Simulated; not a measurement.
# Sn2Ba2Zn2, r2SCAN: a self-consistent calculation at fixed positions

Program: an electronic-structure code (development build), plane waves with its own PAW datasets. The cell is strained, with displaced atoms. It was generated, and needn't be a real material.

## Input

Lengths are in Å, energies in eV and positions fractional. Keys for the starting density, mixing and convergence are left out.

```yaml
crystal:
  lattice:
    - [2.437419, 4.071984, -0.101555]
    - [-2.283853, 3.983323, -0.027643]
    - [-0.154825, -0.156249, 9.98815]
  atoms:
    - { symbol: Sn, position: [0.327029, 0.309581, 0.249834] }
    - { symbol: Sn, position: [0.664649, 0.696246, 0.752339] }
    - { symbol: Ba, position: [0.017493, 0.010138, 0.003195] }
    - { symbol: Ba, position: [0.990499, 0.013137, 0.499826] }
    - { symbol: Zn, position: [0.301036, 0.363604, 0.756006] }
    - { symbol: Zn, position: [0.660407, 0.655025, 0.253572] }
kpoints:
  mp_grid: { grid: [4, 5, 2], shift: [0.5, 0.5, 0.0] }
magnetization:
  spin_polarized: false
scf:
  occupations: { method: cold, width: 0.2058 }
  lower_state_search: "off"
hamiltonian:
  pseudopotentials: { kind: paw }
  xc: r2scan
basis:
  ecutwfc: 500
```

## Result

- Free energy: -30661.2345 eV per cell, -5110.2057 eV per atom (its zero depends on the PAW datasets)
- Energy extrapolated to zero smearing: -30661.2379 eV per cell
- Valence electrons: 72
- k-points at the start of the run: 20
- Spin: not polarised

Electrons near each atom are the smooth valence density's integral over a sphere (radii in Å: Sn 1.40, Ba 1.40, Zn 1.40). The spheres may overlap, only waves up to 11 Å⁻¹ are summed, and the values aren't ionic charges.

| Atom | Electrons |
|---|---|
| Sn 1 | 12.38 |
| Sn 2 | 12.36 |
| Ba 3 | 7.35 |
| Ba 4 | 7.34 |
| Zn 5 | 11.20 |
| Zn 6 | 11.21 |

Long-wave Fourier components of the smooth valence density, as the integral over the cell of the density times exp(-iG·r), in electrons:

| h k l | d, Å | Re | Im |
|---|---|---|---|
| 0 0 1 | 9.981 | 0.39 | -0.19 |
| 0 0 2 | 4.990 | -30.7 | 1.32 |
| 1 0 0 | 4.137 | -7.77 | -1.55 |
| 1 1 0 | 4.024 | -11.7 | -1.67 |
| 0 1 0 | 4.005 | -8.50 | 0.06 |
| 1 0 -1 | 3.880 | 0.25 | -2.78 |
| 1 1 -1 | 3.773 | 1.54 | 0.70 |
| 1 0 1 | 3.766 | -0.27 | 0.29 |
| 0 1 1 | 3.731 | -3.57 | -0.86 |
| 0 1 -1 | 3.704 | 3.20 | 0.40 |
| 1 1 1 | 3.693 | -2.18 | -1.31 |
| 0 0 3 | 3.327 | -0.83 | -0.21 |
| 1 0 -2 | 3.253 | 23.8 | 1.63 |
| 1 1 -2 | 3.181 | 26.5 | 0.64 |

This state isn't known to be the ground state.
